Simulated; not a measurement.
# Ge2O6Li4, LDA: a self-consistent calculation at fixed positions

Program: an electronic-structure code (development build), plane waves with its own PAW datasets. The cell is strained, with displaced atoms. It was generated, and needn't be a real material.

## Input

Lengths are in Å, energies in eV and positions fractional. Keys for the starting density, mixing and convergence are left out.

```yaml
crystal:
  lattice:
    - [0.027996, 5.317723, -0.05119]
    - [4.690619, -2.634257, 0.054748]
    - [-0.02931, 0.045231, -4.746248]
  atoms:
    - { symbol: Ge, position: [0.181682, 0.000955, 0.506486] }
    - { symbol: Ge, position: [0.805076, 0.995105, 0.995658] }
    - { symbol: O, position: [0.160665, 0.009451, 0.110971] }
    - { symbol: O, position: [0.896134, 0.974565, 0.615427] }
    - { symbol: Li, position: [0.516754, 0.363785, 0.00149] }
    - { symbol: Li, position: [0.473356, 0.632115, 0.504715] }
    - { symbol: Li, position: [0.169838, 0.667877, 0.985011] }
    - { symbol: Li, position: [0.839441, 0.346234, 0.489381] }
    - { symbol: O, position: [0.445377, 0.288334, 0.590191] }
    - { symbol: O, position: [0.529736, 0.689291, 0.094463] }
    - { symbol: O, position: [0.157205, 0.684414, 0.610823] }
    - { symbol: O, position: [0.83905, 0.317213, 0.111972] }
kpoints:
  mp_grid: { grid: [4, 4, 4], shift: [0.5, 0.0, 0.0] }
magnetization:
  spin_polarized: false
scf:
  occupations: { method: fermi_dirac }
  lower_state_search: "off"
hamiltonian:
  pseudopotentials: { kind: paw }
  xc: lda
basis:
  ecutwfc: 420
```

## Result

- Free energy: -12576.5619 eV per cell, -1048.0468 eV per atom (its zero depends on the PAW datasets)
- Energy extrapolated to zero smearing: -12576.5619 eV per cell
- Valence electrons: 76
- k-points at the start of the run: 32
- Spin: not polarised

Electrons near each atom are the smooth valence density's integral over a sphere (radii in Å: Ge 1.40, O 0.95, Li 1.40). The spheres may overlap, only waves up to 11 Å⁻¹ are summed, and the values aren't ionic charges.

| Atom | Electrons |
|---|---|
| Ge 1 | 16.64 |
| Ge 2 | 14.79 |
| O 3 | 5.71 |
| O 4 | 6.00 |
| Li 5 | 4.09 |
| Li 6 | 3.85 |
| Li 7 | 4.17 |
| Li 8 | 3.91 |
| O 9 | 5.95 |
| O 10 | 5.81 |
| O 11 | 5.79 |
| O 12 | 5.74 |

Long-wave Fourier components of the smooth valence density, as the integral over the cell of the density times exp(-iG·r), in electrons:

| h k l | d, Å | Re | Im |
|---|---|---|---|
| 0 0 1 | 4.745 | -0.03 | 0.86 |
| 0 1 0 | 4.704 | 20.3 | 0.70 |
| 1 0 0 | 4.650 | 8.96 | -2.02 |
| 1 -1 0 | 4.608 | 9.98 | -1.82 |
| 0 1 -1 | 3.362 | 1.50 | -0.20 |
| 1 -1 1 | 3.344 | -0.08 | 19.7 |
| 1 0 1 | 3.339 | 0.59 | 20.1 |
| 0 1 1 | 3.320 | -1.94 | 1.97 |
| 1 0 -1 | 3.304 | -4.49 | 17.2 |
| 1 -1 -1 | 3.269 | -3.06 | 17.0 |
| 1 1 0 | 2.714 | 20.9 | -0.10 |
| 1 -2 0 | 2.689 | 24.4 | -1.85 |
| 2 -1 0 | 2.658 | -27.3 | -1.58 |
| 0 0 2 | 2.373 | 28.6 | -21.5 |

This state isn't known to be the ground state.
